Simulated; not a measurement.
# Ni3Zr, PBE: a self-consistent calculation at fixed positions

Program: an electronic-structure code (development build), plane waves with its own PAW datasets. The cell is a known structure type with other elements put in, then strained and with its atoms displaced. It was generated, and needn't be a real material.

## Input

Lengths are in Å, energies in eV and positions fractional. Keys for the starting density, mixing and convergence are left out.

```yaml
crystal:
  lattice:
    - [3.522326, -0.046572, -0.020496]
    - [-0.046572, 3.609892, -0.000314]
    - [-0.020496, -0.000314, 3.565253]
  atoms:
    - { symbol: Ni, position: [0.001698, 0.509958, 0.497146] }
    - { symbol: Ni, position: [0.5177, 0.002123, 0.496845] }
    - { symbol: Ni, position: [0.504309, 0.508484, 0.004975] }
    - { symbol: Zr, position: [0.017457, 0.002534, 0.002438] }
kpoints:
  mp_grid: { grid: [5, 5, 5], shift: [0.0, 0.0, 0.0] }
magnetization:
  spin_polarized: false
scf:
  occupations: { method: fermi_dirac }
  lower_state_search: "off"
hamiltonian:
  pseudopotentials: { kind: paw }
  xc: pbe
basis:
  ecutwfc: 420
```

## Result

- Free energy: -21703.9422 eV per cell, -5425.9855 eV per atom (its zero depends on the PAW datasets)
- Energy extrapolated to zero smearing: -21703.9311 eV per cell
- Valence electrons: 66
- k-points at the start of the run: 63
- Spin: not polarised

Electrons near each atom are the smooth valence density's integral over a sphere (radii in Å: Ni 1.38, Zr 1.40). The spheres may overlap, only waves up to 11 Å⁻¹ are summed, and the values aren't ionic charges.

| Atom | Electrons |
|---|---|
| Ni 1 | 18.27 |
| Ni 2 | 18.29 |
| Ni 3 | 18.28 |
| Zr 4 | 10.80 |

Long-wave Fourier components of the smooth valence density, as its integral over the cell times exp(-iG·r), in electrons:

| h k l | d, Å | Re | Im |
|---|---|---|---|
| 0 1 0 | 3.609 | -7.48 | 1.40 |
| 0 0 1 | 3.565 | -7.54 | -1.13 |
| 1 0 0 | 3.521 | -7.49 | 1.08 |
| 1 -1 0 | 2.554 | -7.61 | 0.45 |
| 0 1 -1 | 2.537 | -7.68 | -0.31 |
| 0 1 1 | 2.536 | -7.62 | 0.26 |
| 1 0 -1 | 2.520 | -7.77 | -1.77 |
| 1 0 1 | 2.491 | -7.70 | -1.08 |
| 1 1 0 | 2.488 | -7.58 | 0.87 |
| 1 -1 -1 | 2.084 | 35.7 | -0.55 |
| 1 -1 1 | 2.068 | 35.5 | -0.50 |
| 1 1 -1 | 2.049 | 35.0 | -3.39 |
| 1 1 1 | 2.032 | 34.8 | -3.32 |
| 0 2 0 | 1.804 | 30.9 | -2.54 |

This state isn't known to be the ground state.
